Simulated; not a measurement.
# S2F2Ho, a composed functional: a self-consistent calculation at fixed positions

Program: an electronic-structure code (development build), plane waves with its own PAW datasets. The cell is a crystal's, with a point defect. It was generated, and needn't be a real material.

## Input

Lengths are in Å, energies in eV and positions fractional. Keys for the starting density, mixing and convergence are left out.

```yaml
crystal:
  lattice:
    - [3.784652, -0.002622, 0.094107]
    - [-0.002622, 3.70981, -0.050092]
    - [0.168396, -0.089635, 6.447142]
  atoms:
    - { symbol: S, position: [0.258005, 0.283355, 0.635197] }
    - { symbol: S, position: [0.76087, 0.729124, 0.355147] }
    - { symbol: F, position: [0.73685, 0.221546, 0.998496] }
    - { symbol: F, position: [0.266563, 0.809273, 0.971046] }
    - { symbol: Ho, position: [0.759236, 0.783207, 0.785928] }
kpoints:
  mp_grid: { grid: [5, 5, 3], shift: [0.5, 0.5, 0.5] }
magnetization:
  spin_polarized: false
scf:
  occupations: { method: fermi_dirac, width: 0.0234 }
  lower_state_search: "off"
hamiltonian:
  pseudopotentials: { kind: paw }
  xc:
    exchange: { pbe: { weight: 1.0, kappa: 0.941, mu: 0.2183 } }
    correlation: { pbe: { weight: 1.0, beta: 0.0882 } }
basis:
  ecutwfc: 420
```

## Result

- Free energy: -14726.0023 eV per cell, -2945.2005 eV per atom (its zero depends on the PAW datasets)
- Energy extrapolated to zero smearing: -14725.9734 eV per cell
- Valence electrons: 47
- k-points at the start of the run: 38
- Spin: not polarised

Electrons near each atom are the smooth valence density's integral over a sphere (radii in Å: S 1.32, F 0.96, Ho 1.40). The spheres may overlap, only waves up to 11 Å⁻¹ are summed, and the values aren't ionic charges.

| Atom | Electrons |
|---|---|
| S 1 | 5.09 |
| S 2 | 4.79 |
| F 3 | 6.68 |
| F 4 | 6.68 |
| Ho 5 | 19.05 |

Long-wave Fourier components of the smooth valence density, as its integral over the cell times exp(-iG·r), in electrons:

| h k l | d, Å | Re | Im |
|---|---|---|---|
| 0 0 1 | 6.439 | 11.1 | 19.1 |
| 1 0 0 | 3.781 | -0.17 | 15.3 |
| 0 1 0 | 3.709 | 5.25 | 14.6 |
| 1 0 1 | 3.335 | -9.45 | 3.83 |
| 0 1 -1 | 3.252 | 14.5 | -0.35 |
| 0 0 2 | 3.220 | -2.75 | 7.99 |
| 1 0 -1 | 3.190 | 7.57 | 2.83 |
| 0 1 1 | 3.176 | -5.86 | 5.73 |
| 1 -1 0 | 2.648 | 6.07 | 0.93 |
| 1 1 0 | 2.647 | -6.31 | 2.62 |
| 1 0 2 | 2.515 | -8.35 | -10.1 |
| 1 -1 1 | 2.498 | -11.0 | 10.0 |
| 0 1 -2 | 2.465 | 10.1 | -12.8 |
| 1 1 1 | 2.462 | 5.46 | -10.4 |

This state isn't known to be the ground state.
